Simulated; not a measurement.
# Ge4Pt4Se4, PBE: a self-consistent calculation at fixed positions

Program: an electronic-structure code (development build), plane waves with its own PAW datasets. The cell is strained, with displaced atoms. It was generated, and needn't be a real material.

## Input

Lengths are in Å, energies in eV and positions fractional. Keys for the starting density, mixing and convergence are left out.

```yaml
crystal:
  lattice:
    - [6.232866, 0.098554, -0.086856]
    - [0.099488, 6.015194, 0.024796]
    - [-0.086524, 0.024469, 6.11677]
  atoms:
    - { symbol: Ge, position: [0.411957, 0.152145, 0.576158] }
    - { symbol: Ge, position: [0.650671, 0.836117, 0.103088] }
    - { symbol: Ge, position: [0.122343, 0.093318, 0.079558] }
    - { symbol: Ge, position: [0.882489, 0.826532, 0.560754] }
    - { symbol: Pt, position: [0.973238, 0.742061, 0.028553] }
    - { symbol: Pt, position: [0.001815, 0.265846, 0.501163] }
    - { symbol: Pt, position: [0.509606, 0.759627, 0.493764] }
    - { symbol: Pt, position: [0.510237, 0.270728, 0.991754] }
    - { symbol: Se, position: [0.616089, 0.368761, 0.348175] }
    - { symbol: Se, position: [0.399705, 0.65111, 0.884629] }
    - { symbol: Se, position: [0.921585, 0.375476, 0.885821] }
    - { symbol: Se, position: [0.121982, 0.623755, 0.331974] }
kpoints:
  mp_grid: { grid: [3, 3, 3], shift: [0.5, 0.0, 0.5] }
magnetization:
  spin_polarized: false
scf:
  occupations: { method: fermi_dirac }
  lower_state_search: "off"
hamiltonian:
  pseudopotentials: { kind: paw }
  xc: pbe
basis:
  ecutwfc: 420
```

## Result

- Free energy: -89149.7178 eV per cell, -7429.1431 eV per atom (its zero depends on the PAW datasets)
- Energy extrapolated to zero smearing: -89149.6823 eV per cell
- Valence electrons: 192
- k-points at the start of the run: 14
- Spin: not polarised

Electrons near each atom are the smooth valence density's integral over a sphere (radii in Å: Ge 1.40, Pt 1.40, Se 1.40). The spheres may overlap, only waves up to 11 Å⁻¹ are summed, and the values aren't ionic charges.

| Atom | Electrons |
|---|---|
| Ge 1 | 12.97 |
| Ge 2 | 13.45 |
| Ge 3 | 12.99 |
| Ge 4 | 12.92 |
| Pt 5 | 17.67 |
| Pt 6 | 16.99 |
| Pt 7 | 17.12 |
| Pt 8 | 17.06 |
| Se 9 | 15.34 |
| Se 10 | 15.17 |
| Se 11 | 15.24 |
| Se 12 | 15.56 |

Long-wave Fourier components of the smooth valence density, as the integral over the cell of the density times exp(-iG·r), in electrons:

| h k l | d, Å | Re | Im |
|---|---|---|---|
| 1 0 0 | 6.229 | 0.76 | 5.70 |
| 0 0 1 | 6.115 | 4.09 | -10.8 |
| 0 1 0 | 6.013 | -11.9 | 5.77 |
| 1 0 -1 | 4.426 | 1.62 | 2.98 |
| 1 1 0 | 4.398 | -4.77 | 0.69 |
| 0 1 1 | 4.306 | 3.76 | 4.10 |
| 1 0 1 | 4.303 | 6.27 | -3.95 |
| 0 1 -1 | 4.269 | -8.97 | 1.95 |
| 1 -1 0 | 4.257 | 1.71 | -3.13 |
| 1 1 -1 | 3.594 | -4.87 | 12.0 |
| 1 1 1 | 3.548 | 17.7 | 4.41 |
| 1 -1 -1 | 3.537 | 14.2 | -10.4 |
| 1 -1 1 | 3.453 | -5.75 | -13.3 |
| 2 0 0 | 3.114 | 57.8 | -2.24 |

This state isn't known to be the ground state.
